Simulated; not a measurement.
# F6AgSn, PBE: a self-consistent calculation at fixed positions

Program: an electronic-structure code (development build), plane waves with its own PAW datasets. The cell is strained, with displaced atoms. It was generated, and needn't be a real material.

## Input

Lengths are in Å, energies in eV and positions fractional. Keys for the starting density, mixing and convergence are left out.

```yaml
crystal:
  lattice:
    - [5.241477, -0.004526, 0.010332]
    - [-2.551268, 4.65406, -0.011501]
    - [0.081456, -2.781201, 4.979034]
  atoms:
    - { symbol: F, position: [0.194894, 0.844525, 0.738738] }
    - { symbol: F, position: [0.7453, 0.152356, 0.271432] }
    - { symbol: F, position: [0.606356, 0.439845, 0.755053] }
    - { symbol: F, position: [0.454068, 0.617498, 0.289517] }
    - { symbol: F, position: [0.853531, 0.16397, 0.763006] }
    - { symbol: F, position: [0.144274, 0.858809, 0.271532] }
    - { symbol: Ag, position: [0.998225, 0.974064, 0.024423] }
    - { symbol: Sn, position: [0.518321, 0.028864, 0.50168] }
kpoints:
  mp_grid: { grid: [4, 5, 4], shift: [0.0, 0.5, 0.5] }
magnetization:
  spin_polarized: false
scf:
  occupations: { method: gaussian, width: 0.0432 }
  lower_state_search: "off"
hamiltonian:
  pseudopotentials: { kind: paw }
  xc: pbe
basis:
  ecutwfc: 420
```

## Result

- Free energy: -18462.2110 eV per cell, -2307.7764 eV per atom (its zero depends on the PAW datasets)
- Energy extrapolated to zero smearing: -18462.2088 eV per cell
- Valence electrons: 75
- k-points at the start of the run: 40
- Spin: not polarised

Electrons near each atom are the smooth valence density's integral over a sphere (radii in Å: F 0.96, Ag 1.40, Sn 1.40). The spheres may overlap, only waves up to 11 Å⁻¹ are summed, and the values aren't ionic charges.

| Atom | Electrons |
|---|---|
| F 1 | 6.68 |
| F 2 | 6.77 |
| F 3 | 6.79 |
| F 4 | 6.78 |
| F 5 | 6.72 |
| F 6 | 6.75 |
| Ag 7 | 17.98 |
| Sn 8 | 13.49 |

Long-wave Fourier components of the smooth valence density, as its integral over the cell times exp(-iG·r), in electrons:

| h k l | d, Å | Re | Im |
|---|---|---|---|
| 0 0 1 | 4.975 | 1.92 | -1.99 |
| 1 0 0 | 4.453 | 3.78 | 3.91 |
| 0 1 -1 | 4.356 | -1.99 | 6.60 |
| 1 -1 0 | 4.352 | -1.32 | -4.87 |
| 0 1 0 | 4.058 | 27.8 | 2.07 |
| 1 -1 1 | 3.865 | 30.5 | -3.59 |
| 1 0 -1 | 3.816 | 27.7 | -0.58 |
| 1 0 1 | 2.975 | 18.0 | 1.02 |
| 1 -1 -1 | 2.893 | 13.9 | -0.13 |
| 0 1 -2 | 2.823 | 15.1 | 3.86 |
| 1 1 -1 | 2.679 | 11.8 | 0.42 |
| 1 -2 1 | 2.651 | 3.25 | -3.99 |
| 2 -1 0 | 2.620 | 0.97 | -5.57 |
| 0 1 1 | 2.586 | 9.27 | -1.79 |

This state isn't known to be the ground state.
